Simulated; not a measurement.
# Ge4Pt4Se4, PBE: a self-consistent calculation at fixed positions

Program: an electronic-structure code (development build), plane waves with its own PAW datasets. The cell is strained, with displaced atoms. It was generated, and needn't be a real material.

## Input

Lengths are in Å, energies in eV and positions fractional. Keys for the starting density, mixing and convergence are left out.

```yaml
crystal:
  lattice:
    - [6.088702, 0.05663, 0.148417]
    - [0.057166, 5.915835, 0.00781]
    - [0.14785, 0.007707, 5.938007]
  atoms:
    - { symbol: Ge, position: [0.392767, 0.136224, 0.604887] }
    - { symbol: Ge, position: [0.608948, 0.860679, 0.079481] }
    - { symbol: Ge, position: [0.10396, 0.141109, 0.093048] }
    - { symbol: Ge, position: [0.886244, 0.869167, 0.613564] }
    - { symbol: Pt, position: [0.021536, 0.743465, 0.985538] }
    - { symbol: Pt, position: [0.015908, 0.233024, 0.490894] }
    - { symbol: Pt, position: [0.490121, 0.76041, 0.508066] }
    - { symbol: Pt, position: [0.506841, 0.265325, 0.017206] }
    - { symbol: Se, position: [0.618185, 0.374202, 0.366472] }
    - { symbol: Se, position: [0.395293, 0.616073, 0.893257] }
    - { symbol: Se, position: [0.898072, 0.374961, 0.888276] }
    - { symbol: Se, position: [0.133003, 0.623503, 0.362825] }
kpoints:
  mp_grid: { grid: [3, 3, 3], shift: [0.0, 0.0, 0.0] }
magnetization:
  spin_polarized: false
scf:
  occupations: { method: cold, width: 0.011 }
  lower_state_search: "off"
hamiltonian:
  pseudopotentials: { kind: paw }
  xc: pbe
basis:
  ecutwfc: 420
```

## Result

- Free energy: -89152.1607 eV per cell, -7429.3467 eV per atom (its zero depends on the PAW datasets)
- Energy extrapolated to zero smearing: -89152.1607 eV per cell
- Valence electrons: 192
- k-points at the start of the run: 14
- Spin: not polarised

Electrons near each atom are the smooth valence density's integral over a sphere (radii in Å: Ge 1.40, Pt 1.40, Se 1.40). The spheres may overlap, only waves up to 11 Å⁻¹ are summed, and the values aren't ionic charges.

| Atom | Electrons |
|---|---|
| Ge 1 | 13.18 |
| Ge 2 | 13.10 |
| Ge 3 | 13.25 |
| Ge 4 | 13.11 |
| Pt 5 | 17.32 |
| Pt 6 | 17.23 |
| Pt 7 | 17.22 |
| Pt 8 | 17.39 |
| Se 9 | 15.37 |
| Se 10 | 15.59 |
| Se 11 | 15.40 |
| Se 12 | 15.27 |

Long-wave Fourier components of the smooth valence density, as the integral over the cell of the density times exp(-iG·r), in electrons:

| h k l | d, Å | Re | Im |
|---|---|---|---|
| 1 0 0 | 6.082 | -1.06 | -4.45 |
| 0 0 1 | 5.933 | 5.11 | -0.84 |
| 0 1 0 | 5.915 | -7.70 | -0.97 |
| 1 0 1 | 4.355 | -0.65 | 3.14 |
| 1 1 0 | 4.281 | 6.14 | -0.48 |
| 1 -1 0 | 4.201 | -1.68 | 3.60 |
| 0 1 1 | 4.193 | -10.5 | 4.88 |
| 0 1 -1 | 4.185 | -1.54 | -3.24 |
| 1 0 -1 | 4.146 | 2.43 | 0.09 |
| 1 1 1 | 3.533 | 4.61 | 7.16 |
| 1 -1 1 | 3.482 | -4.71 | -7.33 |
| 1 1 -1 | 3.414 | -1.25 | 15.1 |
| 1 -1 -1 | 3.377 | 1.81 | -12.5 |
| 2 0 0 | 3.041 | 57.0 | -5.25 |

This state isn't known to be the ground state.
